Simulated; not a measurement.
# OMg, HSE06: a self-consistent calculation at fixed positions

Program: an electronic-structure code (development build), plane waves with its own PAW datasets. The cell is a known structure type with other elements put in, then strained and with its atoms displaced. It was generated, and needn't be a real material.

## Input

Lengths are in Å, energies in eV and positions fractional. Keys for the starting density, mixing and convergence are left out.

```yaml
crystal:
  lattice:
    - [2.913425, -0.011895, 0.002537]
    - [-0.011895, 2.913664, -0.008718]
    - [0.002537, -0.008718, 2.872368]
  atoms:
    - { symbol: O, position: [0.513253, 0.55362, 0.487849] }
    - { symbol: Mg, position: [0.011961, 0.023193, 0.033803] }
kpoints:
  mp_grid: { grid: [4, 4, 4], shift: [0, 0, 0] }
magnetization:
  spin_polarized: false
scf:
  occupations: { method: methfessel_paxton, width: 0.2727 }
hamiltonian:
  pseudopotentials: { kind: paw }
  xc: hse06
basis:
  ecutwfc: 420
```

## Result

The hybrid ran on the mesh above. Its free energy and density were then corrected to a 6×6×6 mesh, by adding the change that a PBE run showed between the two meshes.

- Free energy: -2492.1048 eV per cell, -1246.0524 eV per atom (its zero depends on the PAW datasets)
- Valence electrons: 16
- k-points at the start of the run: 36
- Spin: not polarised

Electrons near each atom are the smooth valence density's integral over a sphere (radii in Å: O 0.95, Mg 1.40). The spheres may overlap, only waves up to 11 Å⁻¹ are summed, and the values aren't ionic charges.

| Atom | Electrons |
|---|---|
| O 1 | 5.58 |
| Mg 2 | 8.75 |

Long-wave Fourier components of the smooth valence density, as its integral over the cell times exp(-iG·r), in electrons:

| h k l | d, Å | Re | Im |
|---|---|---|---|
| 0 1 0 | 2.914 | 2.63 | 0.50 |
| 1 0 0 | 2.913 | 2.44 | -0.15 |
| 0 0 1 | 2.872 | 2.32 | -1.82 |
| 1 -1 0 | 2.069 | 8.89 | 1.19 |
| 1 1 0 | 2.052 | 8.53 | -2.54 |
| 0 1 -1 | 2.052 | 8.66 | -0.83 |
| 1 0 1 | 2.047 | 8.69 | -1.69 |
| 1 0 -1 | 2.044 | 8.82 | 0.32 |
| 0 1 1 | 2.039 | 8.43 | -2.84 |
| 1 -1 1 | 1.683 | 3.03 | -1.43 |
| 1 -1 -1 | 1.674 | 2.79 | 1.05 |
| 1 1 -1 | 1.672 | 3.22 | 0.98 |
| 1 1 1 | 1.667 | 2.62 | -1.42 |
| 0 2 0 | 1.457 | 5.50 | -2.27 |

This state isn't known to be the ground state.
